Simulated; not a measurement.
# Si6Ag6Sr3, a composed functional: a self-consistent calculation at fixed positions

Program: an electronic-structure code (development build), plane waves with its own PAW datasets. The cell is a slab in vacuum. It was generated, and needn't be a real material.

## Input

Lengths are in Å, energies in eV and positions fractional. Keys for the starting density, mixing and convergence are left out.

```yaml
crystal:
  lattice:
    - [4.215537, 0.0, 0.0]
    - [0.073757, 4.43593, 0.0]
    - [0.0, 0.0, 24.729498]
  atoms:
    - { symbol: Si, position: [0.680037, 0.932157, 0.179603] }
    - { symbol: Si, position: [0.144681, 0.426651, 0.37793] }
    - { symbol: Si, position: [0.685681, 0.990582, 0.591413] }
    - { symbol: Si, position: [0.811111, 0.756125, 0.083323] }
    - { symbol: Si, position: [0.19276, 0.375584, 0.300895] }
    - { symbol: Si, position: [0.673442, 0.964147, 0.482208] }
    - { symbol: Ag, position: [0.753284, 0.331511, 0.032196] }
    - { symbol: Ag, position: [0.289674, 0.93598, 0.233739] }
    - { symbol: Ag, position: [0.648257, 0.461534, 0.445004] }
    - { symbol: Ag, position: [0.282038, 0.793155, 0.029395] }
    - { symbol: Ag, position: [0.747205, 0.370455, 0.234069] }
    - { symbol: Ag, position: [0.160682, 0.892347, 0.446844] }
    - { symbol: Sr, position: [0.312019, 0.370149, 0.136909] }
    - { symbol: Sr, position: [0.712448, 0.920815, 0.341499] }
    - { symbol: Sr, position: [0.132018, 0.459522, 0.555729] }
kpoints:
  mp_grid: { grid: [4, 4, 1], shift: [0.5, 0.5, 0.0] }
magnetization:
  spin_polarized: false
scf:
  occupations: { method: fermi_dirac }
  lower_state_search: "off"
hamiltonian:
  pseudopotentials: { kind: paw }
  xc:
    exchange: { pbe: { weight: 1.0, kappa: 1.038, mu: 0.1028 } }
    correlation: lda
basis:
  ecutwfc: 420
```

## Result

- Free energy: -59622.7740 eV per cell, -3974.8516 eV per atom (its zero depends on the PAW datasets)
- Energy extrapolated to zero smearing: -59622.6670 eV per cell
- Valence electrons: 168
- k-points at the start of the run: 8
- Spin: not polarised

Electrons near each atom are the smooth valence density's integral over a sphere (radii in Å: Si 1.40, Ag 1.40, Sr 1.40). The spheres may overlap, only waves up to 11 Å⁻¹ are summed, and the values aren't ionic charges.

| Atom | Electrons |
|---|---|
| Si 1 | 3.83 |
| Si 2 | 3.75 |
| Si 3 | 2.95 |
| Si 4 | 3.55 |
| Si 5 | 3.80 |
| Si 6 | 3.79 |
| Ag 7 | 18.14 |
| Ag 8 | 18.42 |
| Ag 9 | 18.36 |
| Ag 10 | 18.12 |
| Ag 11 | 18.31 |
| Ag 12 | 18.44 |
| Sr 13 | 8.22 |
| Sr 14 | 8.17 |
| Sr 15 | 8.06 |

Long-wave Fourier components of the smooth valence density, as its integral over the cell times exp(-iG·r), in electrons:

| h k l | d, Å | Re | Im |
|---|---|---|---|
| 0 0 1 | 24.730 | -9.11 | -80.0 |
| 0 0 2 | 12.365 | 30.5 | -7.68 |
| 0 0 3 | 8.243 | -3.62 | -15.3 |
| 0 0 4 | 6.182 | 47.8 | 8.20 |
| 0 0 5 | 4.946 | 34.0 | -64.9 |
| 0 1 0 | 4.436 | -4.95 | 0.08 |
| 0 1 1 | 4.366 | -5.50 | -8.30 |
| 0 1 -1 | 4.366 | 2.39 | -1.81 |
| 1 0 0 | 4.215 | -7.27 | -0.17 |
| 0 1 2 | 4.175 | -20.6 | 17.8 |
| 0 1 -2 | 4.175 | -3.54 | 5.44 |
| 1 0 1 | 4.155 | -4.37 | 6.82 |
| 1 0 -1 | 4.155 | -8.03 | -8.98 |
| 0 0 6 | 4.122 | -20.7 | -19.0 |

This state isn't known to be the ground state.
